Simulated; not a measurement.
# NaIO3H5, HSE06: a self-consistent calculation at fixed positions

Program: an electronic-structure code (development build), plane waves with its own PAW datasets. The system is an isolated atom, molecule or cluster in a periodic box.

## Input

Lengths are in Å, energies in eV and positions fractional. Keys for the starting density, mixing and convergence are left out.

```yaml
crystal:
  lattice:
    - [15.113576, 0.0, 0.0]
    - [0.0, 15.113576, 0.0]
    - [0.0, 0.0, 15.113576]
  atoms:
    - { symbol: Na, position: [0.5, 0.5, 0.5] }
    - { symbol: I, position: [0.596205144, 0.355170484, 0.376334645] }
    - { symbol: O, position: [0.632982739, 0.515803698, 0.580962097] }
    - { symbol: H, position: [0.670256895, 0.463588534, 0.582799888] }
    - { symbol: O, position: [0.428868866, 0.615251254, 0.580598006] }
    - { symbol: H, position: [0.412422907, 0.596548002, 0.639749356] }
    - { symbol: O, position: [0.374716188, 0.513559283, 0.40380049] }
    - { symbol: H, position: [0.391162148, 0.532262535, 0.34464914] }
    - { symbol: H, position: [0.639937411, 0.545456954, 0.637455286] }
    - { symbol: H, position: [0.335567556, 0.46354795, 0.394558484] }
kpoints:
  mp_grid: { grid: [1, 1, 1], shift: [0, 0, 0] }
magnetization:
  spin_polarized: true
scf:
  occupations: { method: fermi_dirac, width: 0.0122 }
hamiltonian:
  pseudopotentials: { kind: paw }
  xc: hse06
basis:
  ecutwfc: 420
```

## Result

- Free energy: -10784.8702 eV per cell, -1078.4870 eV per atom (its zero depends on the PAW datasets)
- Energy extrapolated to zero smearing: -10784.8683 eV per cell
- Valence electrons: 49
- k-points at the start of the run: 1
- Spin: collinear
- Total spin moment of the cell: about 1.0 μB

Electrons near each atom are the smooth valence density's integral over a sphere (radii in Å: Na 1.40, I 1.40, O 0.95, H 0.66). The spheres may overlap, only waves up to 11 Å⁻¹ are summed, and the values aren't ionic charges. The spin moments are the program's own, from other spheres that don't overlap.

| Atom | Electrons | Spin moment, μB |
|---|---|---|
| Na 1 | 8.24 | 0.00 |
| I 2 | 15.04 | 0.23 |
| O 3 | 6.00 | 0.00 |
| H 4 | 1.04 | 0.00 |
| O 5 | 5.61 | 0.23 |
| H 6 | 1.05 | 0.00 |
| O 7 | 5.99 | 0.00 |
| H 8 | 1.04 | 0.00 |
| H 9 | 1.04 | 0.00 |
| H 10 | 1.04 | 0.00 |

Long-wave Fourier components of the smooth valence density, as its integral over the cell times exp(-iG·r), in electrons:

| h k l | d, Å | Re | Im |
|---|---|---|---|
| 0 0 1 | 15.114 | -39.4 | -8.95 |
| 0 1 0 | 15.114 | -39.6 | -7.60 |
| 1 0 0 | 15.114 | -39.2 | 6.88 |
| 0 1 1 | 10.687 | 21.1 | 9.57 |
| 0 1 -1 | 10.687 | 44.1 | -0.60 |
| 1 0 1 | 10.687 | 33.8 | 2.30 |
| 1 0 -1 | 10.687 | 29.9 | -11.7 |
| 1 1 0 | 10.687 | 41.0 | 2.07 |
| 1 -1 0 | 10.687 | 22.3 | -9.60 |
| 1 1 1 | 8.726 | -22.7 | -9.22 |
| 1 1 -1 | 8.726 | -43.4 | 7.75 |
| 1 -1 1 | 8.726 | -28.0 | 6.56 |
| 1 -1 -1 | 8.726 | -11.1 | 5.46 |
| 0 0 2 | 7.557 | 17.1 | 10.5 |

This state isn't known to be the ground state.
